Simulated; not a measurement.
# In8B, r2SCAN: a self-consistent calculation at fixed positions

Program: an electronic-structure code (development build), plane waves with its own PAW datasets. The cell is a crystal's, with a point defect. It was generated, and needn't be a real material.

## Input

Lengths are in Å, energies in eV and positions fractional. Keys for the starting density, mixing and convergence are left out.

```yaml
crystal:
  lattice:
    - [0.033302, -3.349118, 5.080013]
    - [6.656623, -0.037997, 0.018801]
    - [3.323616, 3.381555, 5.123218]
  atoms:
    - { symbol: In, position: [0.01731, 0.002275, 0.972765] }
    - { symbol: In, position: [0.998823, 0.504322, 0.979879] }
    - { symbol: In, position: [0.991648, 0.007716, 0.506597] }
    - { symbol: In, position: [0.498117, 0.255895, 0.498878] }
    - { symbol: In, position: [0.996874, 0.494227, 0.501862] }
    - { symbol: In, position: [0.502926, 0.755605, 0.490903] }
    - { symbol: In, position: [0.507132, 0.253681, 0.996447] }
    - { symbol: In, position: [0.493391, 0.766853, 0.002707] }
    - { symbol: B, position: [0.244591, 0.414574, 0.239085] }
kpoints:
  mp_grid: { grid: [3, 3, 3], shift: [0.0, 0.5, 0.5] }
magnetization:
  spin_polarized: false
scf:
  occupations: { method: fermi_dirac }
  lower_state_search: "off"
hamiltonian:
  pseudopotentials: { kind: paw }
  xc: r2scan
basis:
  ecutwfc: 500
```

## Result

- Free energy: -45048.5954 eV per cell, -5005.3995 eV per atom (its zero depends on the PAW datasets)
- Energy extrapolated to zero smearing: -45048.5203 eV per cell
- Valence electrons: 107
- k-points at the start of the run: 14
- Spin: not polarised

Electrons near each atom are the smooth valence density's integral over a sphere (radii in Å: In 1.40, B 1.15). The spheres may overlap, only waves up to 11 Å⁻¹ are summed, and the values aren't ionic charges.

| Atom | Electrons |
|---|---|
| In 1 | 11.34 |
| In 2 | 11.36 |
| In 3 | 11.37 |
| In 4 | 11.37 |
| In 5 | 11.46 |
| In 6 | 11.32 |
| In 7 | 11.35 |
| In 8 | 11.44 |
| B 9 | 2.65 |

Long-wave Fourier components of the smooth valence density, as its integral over the cell times exp(-iG·r), in electrons:

| h k l | d, Å | Re | Im |
|---|---|---|---|
| 0 1 0 | 5.752 | -1.22 | -2.09 |
| 0 1 1 | 5.720 | 0.46 | 3.80 |
| 0 0 1 | 5.654 | -0.07 | 0.74 |
| 1 0 0 | 5.601 | 0.03 | -2.59 |
| 1 0 1 | 5.097 | -2.44 | 2.19 |
| 1 1 1 | 4.498 | 1.14 | 1.49 |
| 1 -1 0 | 4.453 | -0.41 | 1.67 |
| 1 1 0 | 3.682 | -1.31 | 0.26 |
| 1 -1 -1 | 3.641 | -4.27 | -1.88 |
| 1 1 2 | 3.377 | 1.07 | -2.25 |
| 1 0 -1 | 3.374 | 1.29 | -4.89 |
| 1 -1 1 | 3.371 | 0.65 | -2.16 |
| 0 2 1 | 3.328 | 1.72 | 3.10 |
| 0 1 -1 | 3.289 | 0.64 | -1.25 |

This state isn't known to be the ground state.
